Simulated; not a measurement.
# HSiGaCa, a composed functional: a self-consistent calculation at fixed positions

Program: an electronic-structure code (development build), plane waves with its own PAW datasets. The cell matches entry 4124017 of the Crystallography Open Database, at 0.995 times its volume per atom.

## Input

Lengths are in Å, energies in eV and positions fractional. Keys for the starting density, mixing and convergence are left out.

```yaml
crystal:
  lattice:
    - [4.083795, 0.0, 0.0]
    - [-2.041897, 3.536673, 0.0]
    - [0.0, 0.0, 4.754295]
  atoms:
    - { symbol: H, position: [0.6667, 0.3333, 0.925] }
    - { symbol: Si, position: [0.3333, 0.6667, 0.4337] }
    - { symbol: Ga, position: [0.6667, 0.3333, 0.5568] }
    - { symbol: Ca, position: [0.0, 0.0, 0.0] }
kpoints:
  mp_grid: { grid: [3, 3, 2], shift: [0, 0, 0] }
magnetization:
  spin_polarized: false
scf:
  occupations: { method: methfessel_paxton, width: 0.0108 }
hamiltonian:
  pseudopotentials: { kind: paw }
  xc:
    exchange: pbe
    correlation: pbe
    exx: { coeff: 0.104, omega: 0.141 }
basis:
  ecutwfc: 420
```

## Result

The hybrid ran on the mesh above. Its free energy and density were then corrected to a 5×5×4 mesh, by adding the change that a PBE run showed between the two meshes.

- Free energy: -6253.7891 eV per cell, -1563.4473 eV per atom (its zero depends on the PAW datasets)
- Valence electrons: 28
- k-points at the start of the run: 8
- Spin: not polarised

Electrons near each atom are the smooth valence density's integral over a sphere (radii in Å: H 0.66, Si 1.40, Ga 1.40, Ca 1.40). The spheres may overlap, only waves up to 11 Å⁻¹ are summed, and the values aren't ionic charges.

| Atom | Electrons |
|---|---|
| H 1 | 0.68 |
| Si 2 | 3.39 |
| Ga 3 | 12.28 |
| Ca 4 | 8.43 |

Long-wave Fourier components of the smooth valence density, as its integral over the cell times exp(-iG·r), in electrons:

| h k l | d, Å | Re | Im |
|---|---|---|---|
| 0 0 1 | 4.754 | -4.26 | 3.22 |
| 0 1 0 | 3.537 | 0.11 | -7.76 |
| 1 0 0 | 3.537 | 0.11 | 7.76 |
| 1 -1 0 | 3.537 | 0.10 | -7.76 |
| 0 1 1 | 2.838 | 12.8 | 4.41 |
| 0 1 -1 | 2.838 | 6.27 | 7.40 |
| 1 0 1 | 2.838 | 6.27 | -7.40 |
| 1 0 -1 | 2.838 | 12.8 | -4.41 |
| 1 -1 1 | 2.838 | 12.8 | 4.41 |
| 1 -1 -1 | 2.838 | 6.28 | 7.40 |
| 0 0 2 | 2.377 | 11.1 | -4.44 |
| 1 1 0 | 2.042 | 11.2 | 0.00 |
| 1 -2 0 | 2.042 | 11.2 | 0.00 |
| 2 -1 0 | 2.042 | 11.2 | 0.00 |

This state isn't known to be the ground state.
